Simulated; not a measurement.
# PrO2F2, PBE: a self-consistent calculation at fixed positions

Program: an electronic-structure code (development build), plane waves with its own PAW datasets. The cell is a known structure type with other elements put in, then strained and with its atoms displaced. It was generated, and needn't be a real material.

## Input

Lengths are in Å, energies in eV and positions fractional. Keys for the starting density, mixing and convergence are left out.

```yaml
crystal:
  lattice:
    - [4.373663, 3.9e-05, 7.6e-05]
    - [-2.186798, 3.787551, -4.0e-06]
    - [-2.186725, 1.262553, 5.439976]
  atoms:
    - { symbol: Pr, position: [0.002387, 0.028698, 0.00311] }
    - { symbol: O, position: [0.098265, 0.850702, 0.373769] }
    - { symbol: O, position: [0.847793, 0.086995, 0.618823] }
    - { symbol: F, position: [0.285127, 0.718407, 0.865716] }
    - { symbol: F, position: [0.745919, 0.302069, 0.126193] }
kpoints:
  mp_grid: { grid: [5, 5, 4], shift: [0.5, 0.5, 0.0] }
magnetization:
  spin_polarized: false
scf:
  occupations: { method: fermi_dirac }
  lower_state_search: "off"
hamiltonian:
  pseudopotentials: { kind: paw }
  xc: pbe
basis:
  ecutwfc: 420
```

## Result

- Free energy: -9685.2612 eV per cell, -1937.0522 eV per atom (its zero depends on the PAW datasets)
- Energy extrapolated to zero smearing: -9685.1039 eV per cell
- Valence electrons: 39
- k-points at the start of the run: 51
- Spin: not polarised

Electrons near each atom are the smooth valence density's integral over a sphere (radii in Å: Pr 1.40, O 0.95, F 0.96). The spheres may overlap, only waves up to 11 Å⁻¹ are summed, and the values aren't ionic charges.

| Atom | Electrons |
|---|---|
| Pr 1 | 10.48 |
| O 2 | 5.37 |
| O 3 | 5.31 |
| F 4 | 6.62 |
| F 5 | 6.63 |

Long-wave Fourier components of the smooth valence density, as its integral over the cell times exp(-iG·r), in electrons:

| h k l | d, Å | Re | Im |
|---|---|---|---|
| 0 0 1 | 5.440 | 10.4 | -0.15 |
| 1 0 0 | 3.690 | 12.4 | 1.21 |
| 1 -1 -1 | 3.690 | 9.14 | 1.23 |
| 0 1 0 | 3.689 | 10.9 | 0.37 |
| 1 -1 0 | 3.436 | -3.96 | 1.42 |
| 1 0 -1 | 3.436 | -2.92 | 1.21 |
| 0 1 1 | 3.436 | -4.41 | -1.02 |
| 1 0 1 | 2.776 | 3.55 | -2.24 |
| 1 -1 -2 | 2.776 | 1.15 | 1.21 |
| 0 1 -1 | 2.776 | 2.27 | -2.65 |
| 0 0 2 | 2.720 | 4.16 | -0.19 |
| 1 -1 1 | 2.473 | -10.4 | 0.69 |
| 0 1 2 | 2.473 | -10.2 | -1.95 |
| 1 0 -2 | 2.473 | -10.6 | 0.86 |

This state isn't known to be the ground state.
